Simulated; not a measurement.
# C4O8, r2SCAN: a self-consistent calculation at fixed positions

Program: an electronic-structure code (development build), plane waves with its own PAW datasets. The cell is strained, with displaced atoms. It was generated, and needn't be a real material.

## Input

Lengths are in Å, energies in eV and positions fractional. Keys for the starting density, mixing and convergence are left out.

```yaml
crystal:
  lattice:
    - [5.58084471, -0.09233267, 0.01429923]
    - [-0.09233267, 5.70661997, 0.02333079]
    - [0.01429923, 0.02333079, 5.76243923]
  atoms:
    - { symbol: C, position: [0.98889605, 0.00659425, 0.00585123] }
    - { symbol: C, position: [0.49328496, 0.00358815, 0.50186646] }
    - { symbol: C, position: [0.50474986, 0.50165178, 0.000223] }
    - { symbol: C, position: [0.02311596, 0.4837246, 0.49293469] }
    - { symbol: O, position: [0.10370741, 0.09565794, 0.11184509] }
    - { symbol: O, position: [0.38301561, 0.89650694, 0.60775679] }
    - { symbol: O, position: [0.59870716, 0.39502144, 0.89565965] }
    - { symbol: O, position: [0.89070343, 0.61068327, 0.39575406] }
    - { symbol: O, position: [0.89573595, 0.87489576, 0.89040164] }
    - { symbol: O, position: [0.59539908, 0.1023229, 0.39700143] }
    - { symbol: O, position: [0.39905252, 0.614772, 0.10234065] }
    - { symbol: O, position: [0.10619465, 0.38867297, 0.58651836] }
kpoints:
  mp_grid: { grid: [3, 3, 3], shift: [0.5, 0.5, 0.0] }
magnetization:
  spin_polarized: false
scf:
  occupations: { method: fermi_dirac, width: 0.0766 }
  lower_state_search: "off"
hamiltonian:
  pseudopotentials: { kind: paw }
  xc: r2scan
basis:
  ecutwfc: 500
```

## Result

- Free energy: -5537.0196 eV per cell, -461.4183 eV per atom (its zero depends on the PAW datasets)
- Energy extrapolated to zero smearing: -5537.0196 eV per cell
- Valence electrons: 64
- k-points at the start of the run: 14
- Spin: not polarised

Electrons near each atom are the smooth valence density's integral over a sphere (radii in Å: C 1.06, O 0.95). The spheres may overlap, only waves up to 11 Å⁻¹ are summed, and the values aren't ionic charges.

| Atom | Electrons |
|---|---|
| C 1 | 7.09 |
| C 2 | 7.75 |
| C 3 | 7.43 |
| C 4 | 7.45 |
| O 5 | 6.36 |
| O 6 | 6.32 |
| O 7 | 6.37 |
| O 8 | 6.02 |
| O 9 | 6.13 |
| O 10 | 6.44 |
| O 11 | 6.26 |
| O 12 | 6.62 |

Long-wave Fourier components of the smooth valence density, as its integral over the cell times exp(-iG·r), in electrons:

| h k l | d, Å | Re | Im |
|---|---|---|---|
| 0 0 1 | 5.762 | -0.57 | -0.65 |
| 0 1 0 | 5.704 | 0.32 | 0.80 |
| 1 0 0 | 5.579 | -0.27 | -0.73 |
| 0 1 1 | 4.071 | -0.64 | 1.31 |
| 1 -1 0 | 4.055 | 0.56 | -0.97 |
| 0 1 -1 | 4.037 | 0.06 | 1.24 |
| 1 0 1 | 4.019 | -0.71 | 0.60 |
| 1 0 -1 | 3.998 | -0.52 | 1.72 |
| 1 1 0 | 3.925 | -0.36 | -0.29 |
| 1 -1 -1 | 3.320 | 26.2 | -0.60 |
| 1 -1 1 | 3.313 | 27.6 | -0.34 |
| 1 1 1 | 3.258 | 26.9 | 0.42 |
| 1 1 -1 | 3.230 | 27.7 | -0.18 |
| 0 0 2 | 2.881 | 17.0 | 0.25 |

This state isn't known to be the ground state.
